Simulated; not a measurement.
# Ag2F6Rb2, a composed functional: a self-consistent calculation at fixed positions

Program: an electronic-structure code (development build), plane waves with its own PAW datasets. The cell is disordered. It was generated, and needn't be a real material.

## Input

Lengths are in Å, energies in eV and positions fractional. Keys for the starting density, mixing and convergence are left out.

```yaml
crystal:
  lattice:
    - [5.833587, -0.414652, -0.973685]
    - [-0.006477, 5.130199, -0.524502]
    - [0.229772, -0.640819, 5.810581]
  atoms:
    - { symbol: Ag, position: [0.681867, 0.711048, 0.608426] }
    - { symbol: Ag, position: [0.319051, 0.251272, 0.157917] }
    - { symbol: F, position: [0.863427, 0.091128, 0.830059] }
    - { symbol: F, position: [0.602744, 0.561219, 0.221155] }
    - { symbol: Rb, position: [0.831585, 0.12594, 0.296964] }
    - { symbol: Rb, position: [0.190187, 0.66013, 0.841969] }
    - { symbol: F, position: [0.407262, 0.891507, 0.292114] }
    - { symbol: F, position: [0.388049, 0.949213, 0.580405] }
    - { symbol: F, position: [0.779973, 0.363057, 0.747296] }
    - { symbol: F, position: [0.3319, 0.249485, 0.539693] }
kpoints:
  mp_grid: { grid: [3, 4, 3], shift: [0.5, 0.5, 0.0] }
magnetization:
  spin_polarized: false
scf:
  occupations: { method: fermi_dirac }
  lower_state_search: "off"
hamiltonian:
  pseudopotentials: { kind: paw }
  xc: { exchange: { rpw86: 0.82, rpbe: 0.18 }, correlation: lyp }
basis:
  ecutwfc: 420
```

## Result

- Free energy: -26733.7166 eV per cell, -2673.3717 eV per atom (its zero depends on the PAW datasets)
- Energy extrapolated to zero smearing: -26733.5868 eV per cell
- Valence electrons: 98
- k-points at the start of the run: 18
- Spin: not polarised

Electrons near each atom are the smooth valence density's integral over a sphere (radii in Å: Ag 1.40, F 0.96, Rb 1.40). The spheres may overlap, only waves up to 11 Å⁻¹ are summed, and the values aren't ionic charges.

| Atom | Electrons |
|---|---|
| Ag 1 | 17.95 |
| Ag 2 | 17.92 |
| F 3 | 6.64 |
| F 4 | 6.68 |
| Rb 5 | 7.49 |
| Rb 6 | 7.49 |
| F 7 | 6.69 |
| F 8 | 6.66 |
| F 9 | 6.65 |
| F 10 | 6.65 |

Long-wave Fourier components of the smooth valence density, as the integral over the cell of the density times exp(-iG·r), in electrons:

| h k l | d, Å | Re | Im |
|---|---|---|---|
| 1 0 0 | 5.869 | -21.6 | 1.51 |
| 0 0 1 | 5.670 | -11.6 | 0.07 |
| 0 1 0 | 5.025 | 3.33 | -6.00 |
| 1 0 -1 | 4.375 | 28.7 | -22.6 |
| 0 1 -1 | 4.249 | 10.8 | -9.25 |
| 1 -1 0 | 3.980 | 16.2 | -0.34 |
| 1 0 1 | 3.834 | -6.21 | 2.35 |
| 1 1 0 | 3.673 | -13.4 | -13.3 |
| 1 1 -1 | 3.492 | 10.3 | 8.59 |
| 0 1 1 | 3.410 | -17.5 | -15.8 |
| 1 -1 1 | 3.394 | -6.94 | -9.14 |
| 1 -1 -1 | 3.136 | 0.99 | 10.9 |
| 2 0 0 | 2.934 | -25.4 | 17.6 |
| 0 0 2 | 2.835 | -17.5 | -19.4 |

This state isn't known to be the ground state.
